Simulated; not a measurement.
# BaMg2Li2SiGe, a composed functional: a self-consistent calculation at fixed positions

Program: an electronic-structure code (development build), plane waves with its own PAW datasets. The cell is a crystal's, with a point defect. It was generated, and needn't be a real material.

## Input

Lengths are in Å, energies in eV and positions fractional. Keys for the starting density, mixing and convergence are left out.

```yaml
crystal:
  lattice:
    - [2.278327, 3.935356, 0.021353]
    - [-2.165654, 3.870304, 0.032355]
    - [-2.224081, 1.327234, 8.542193]
  atoms:
    - { symbol: Ba, position: [0.983421, 0.949606, 0.98051] }
    - { symbol: Mg, position: [0.85532, 0.266875, 0.598986] }
    - { symbol: Mg, position: [0.188871, 0.71769, 0.409072] }
    - { symbol: Li, position: [0.454476, 0.07578, 0.269004] }
    - { symbol: Li, position: [0.610888, 0.838834, 0.713277] }
    - { symbol: Si, position: [0.747073, 0.505359, 0.273434] }
    - { symbol: Ge, position: [0.286134, 0.49955, 0.733994] }
kpoints:
  mp_grid: { grid: [5, 5, 2], shift: [0.5, 0.5, 0.0] }
magnetization:
  spin_polarized: false
scf:
  occupations: { method: fermi_dirac }
  lower_state_search: "off"
hamiltonian:
  pseudopotentials: { kind: paw }
  xc: { exchange: r2scan, correlation: pbesol }
basis:
  ecutwfc: 500
```

## Result

- Free energy: -15194.5712 eV per cell, -2170.6530 eV per atom (its zero depends on the PAW datasets)
- Energy extrapolated to zero smearing: -15194.5661 eV per cell
- Valence electrons: 54
- k-points at the start of the run: 26
- Spin: not polarised

Electrons near each atom are the smooth valence density's integral over a sphere (radii in Å: Ba 1.40, Mg 1.40, Li 1.40, Si 1.40, Ge 1.40). The spheres may overlap, only waves up to 11 Å⁻¹ are summed, and the values aren't ionic charges.

| Atom | Electrons |
|---|---|
| Ba 1 | 7.42 |
| Mg 2 | 9.00 |
| Mg 3 | 8.97 |
| Li 4 | 2.99 |
| Li 5 | 2.93 |
| Si 6 | 3.33 |
| Ge 7 | 13.17 |

Long-wave Fourier components of the smooth valence density, as its integral over the cell times exp(-iG·r), in electrons:

| h k l | d, Å | Re | Im |
|---|---|---|---|
| 0 0 1 | 8.527 | -9.95 | 11.1 |
| 0 0 2 | 4.263 | -6.60 | -1.02 |
| 1 0 0 | 3.866 | 6.51 | -8.65 |
| 1 1 0 | 3.849 | 15.1 | 9.52 |
| 0 1 1 | 3.778 | 13.5 | -7.84 |
| 1 1 1 | 3.746 | -11.6 | 4.92 |
| 1 0 -1 | 3.737 | -3.97 | 2.32 |
| 0 1 0 | 3.643 | -7.74 | 2.21 |
| 1 0 1 | 3.339 | 1.51 | 1.74 |
| 1 1 -1 | 3.310 | 0.20 | -1.00 |
| 0 1 2 | 3.292 | -1.13 | 3.05 |
| 1 1 2 | 3.123 | 1.94 | -5.39 |
| 1 0 -2 | 3.103 | 1.60 | 7.40 |
| 0 1 -1 | 3.041 | 0.37 | 9.32 |

This state isn't known to be the ground state.
